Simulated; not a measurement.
# Ca2Au4, a composed functional: a self-consistent calculation at fixed positions

Program: an electronic-structure code (development build), plane waves with its own PAW datasets. The cell is disordered. It was generated, and needn't be a real material.

## Input

Lengths are in Å, energies in eV and positions fractional. Keys for the starting density, mixing and convergence are left out.

```yaml
crystal:
  lattice:
    - [4.80651, -3.87434, 0.377018]
    - [1.413679, 4.329942, 0.648643]
    - [0.9089, -0.898949, 5.187837]
  atoms:
    - { symbol: Ca, position: [0.276354, 0.428905, 0.922385] }
    - { symbol: Ca, position: [0.796609, 0.565787, 0.17464] }
    - { symbol: Au, position: [0.894564, 0.041266, 0.747621] }
    - { symbol: Au, position: [0.520654, 0.060969, 0.626888] }
    - { symbol: Au, position: [0.075211, 0.633364, 0.53523] }
    - { symbol: Au, position: [0.497758, 0.936625, 0.159869] }
kpoints:
  mp_grid: { grid: [4, 4, 4], shift: [0.0, 0.0, 0.0] }
magnetization:
  spin_polarized: false
scf:
  occupations: { method: fermi_dirac, width: 0.0133 }
  lower_state_search: "off"
hamiltonian:
  pseudopotentials: { kind: paw }
  xc:
    exchange: { pbe: { weight: 1.0, kappa: 0.77, mu: 0.1737 } }
    correlation: lyp
basis:
  ecutwfc: 420
```

## Result

- Free energy: -55852.7929 eV per cell, -9308.7988 eV per atom (its zero depends on the PAW datasets)
- Energy extrapolated to zero smearing: -55852.7920 eV per cell
- Valence electrons: 96
- k-points at the start of the run: 36
- Spin: not polarised

Electrons near each atom are the smooth valence density's integral over a sphere (radii in Å: Ca 1.40, Au 1.40). The spheres may overlap, only waves up to 11 Å⁻¹ are summed, and the values aren't ionic charges.

| Atom | Electrons |
|---|---|
| Ca 1 | 8.55 |
| Ca 2 | 8.54 |
| Au 3 | 18.05 |
| Au 4 | 17.99 |
| Au 5 | 17.98 |
| Au 6 | 18.04 |

Long-wave Fourier components of the smooth valence density, as its integral over the cell times exp(-iG·r), in electrons:

| h k l | d, Å | Re | Im |
|---|---|---|---|
| 1 0 0 | 5.492 | -4.07 | 4.25 |
| 0 0 1 | 5.046 | -7.97 | 14.1 |
| 1 0 1 | 4.526 | -10.9 | 16.6 |
| 0 1 0 | 4.276 | 18.9 | 7.18 |
| 1 -1 0 | 4.207 | -27.8 | 7.02 |
| 0 1 1 | 3.529 | 11.6 | 7.36 |
| 1 -1 1 | 3.413 | 6.90 | 18.4 |
| 1 0 -1 | 3.227 | -9.24 | -10.3 |
| 1 -1 -1 | 3.076 | 26.0 | 3.30 |
| 0 1 -1 | 3.048 | -12.4 | -14.7 |
| 1 1 0 | 2.897 | -17.8 | 17.5 |
| 1 1 1 | 2.873 | -19.4 | -0.46 |
| 2 -1 0 | 2.833 | 19.3 | 4.94 |
| 2 0 1 | 2.832 | -19.1 | 17.8 |

This state isn't known to be the ground state.
